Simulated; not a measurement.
# V2YCu3O7, PBE: a self-consistent calculation at fixed positions

Program: an electronic-structure code (development build), plane waves with its own PAW datasets. The cell is a slab in vacuum. It was generated, and needn't be a real material.

## Input

Lengths are in Å, energies in eV and positions fractional. Keys for the starting density, mixing and convergence are left out.

```yaml
crystal:
  lattice:
    - [3.475646, 0.0, 0.0]
    - [0.128737, 10.728866, 0.0]
    - [0.0, 0.0, 11.726783]
  atoms:
    - { symbol: V, position: [0.500724, 0.186166, 0.075655] }
    - { symbol: V, position: [0.503874, 0.819279, 0.07311] }
    - { symbol: "Y", position: [0.501928, 0.502335, 0.079275] }
    - { symbol: Cu, position: [0.028912, 0.000811, 0.22539] }
    - { symbol: Cu, position: [0.035672, 0.356496, 0.227698] }
    - { symbol: Cu, position: [0.034433, 0.649711, 0.22456] }
    - { symbol: O, position: [0.026654, 0.162078, 0.22038] }
    - { symbol: O, position: [0.03039, 0.841251, 0.223492] }
    - { symbol: O, position: [0.005006, 0.366523, 0.077499] }
    - { symbol: O, position: [0.996304, 0.623764, 0.073814] }
    - { symbol: O, position: [0.532191, 0.382318, 0.228054] }
    - { symbol: O, position: [0.527835, 0.622355, 0.225002] }
    - { symbol: O, position: [0.518852, 0.001686, 0.228926] }
kpoints:
  mp_grid: { grid: [5, 2, 1], shift: [0.0, 0.0, 0.0] }
magnetization:
  spin_polarized: false
scf:
  occupations: { method: fermi_dirac }
  lower_state_search: "off"
hamiltonian:
  pseudopotentials: { kind: paw }
  xc: pbe
basis:
  ecutwfc: 420
```

## Result

- Free energy: -33507.0222 eV per cell, -2577.4632 eV per atom (its zero depends on the PAW datasets)
- Energy extrapolated to zero smearing: -33506.6704 eV per cell
- Valence electrons: 136
- k-points at the start of the run: 6
- Spin: not polarised

Electrons near each atom are the smooth valence density's integral over a sphere (radii in Å: V 1.40, Y 1.40, Cu 1.40, O 0.95). The spheres may overlap, only waves up to 11 Å⁻¹ are summed, and the values aren't ionic charges.

| Atom | Electrons |
|---|---|
| V 1 | 11.43 |
| V 2 | 11.42 |
| Y 3 | 9.36 |
| Cu 4 | 20.87 |
| Cu 5 | 20.07 |
| Cu 6 | 20.02 |
| O 7 | 5.60 |
| O 8 | 5.61 |
| O 9 | 5.70 |
| O 10 | 5.73 |
| O 11 | 5.78 |
| O 12 | 5.79 |
| O 13 | 5.69 |

Long-wave Fourier components of the smooth valence density, as its integral over the cell times exp(-iG·r), in electrons:

| h k l | d, Å | Re | Im |
|---|---|---|---|
| 0 0 1 | 11.727 | 54.7 | -106 |
| 0 1 0 | 10.729 | -8.46 | 0.07 |
| 0 1 1 | 7.916 | -6.79 | 4.44 |
| 0 1 -1 | 7.916 | -6.68 | -4.07 |
| 0 0 2 | 5.863 | -52.1 | -58.7 |
| 0 2 0 | 5.364 | 2.65 | 0.37 |
| 0 1 2 | 5.145 | -3.15 | 5.98 |
| 0 1 -2 | 5.145 | -3.31 | -5.82 |
| 0 2 1 | 4.878 | -4.48 | -6.56 |
| 0 2 -1 | 4.878 | -5.11 | 6.00 |
| 0 2 2 | 3.958 | -13.2 | 2.42 |
| 0 2 -2 | 3.958 | -11.8 | -3.00 |
| 0 0 3 | 3.909 | -27.2 | 29.4 |
| 0 1 3 | 3.673 | -0.75 | 5.20 |

This state isn't known to be the ground state.
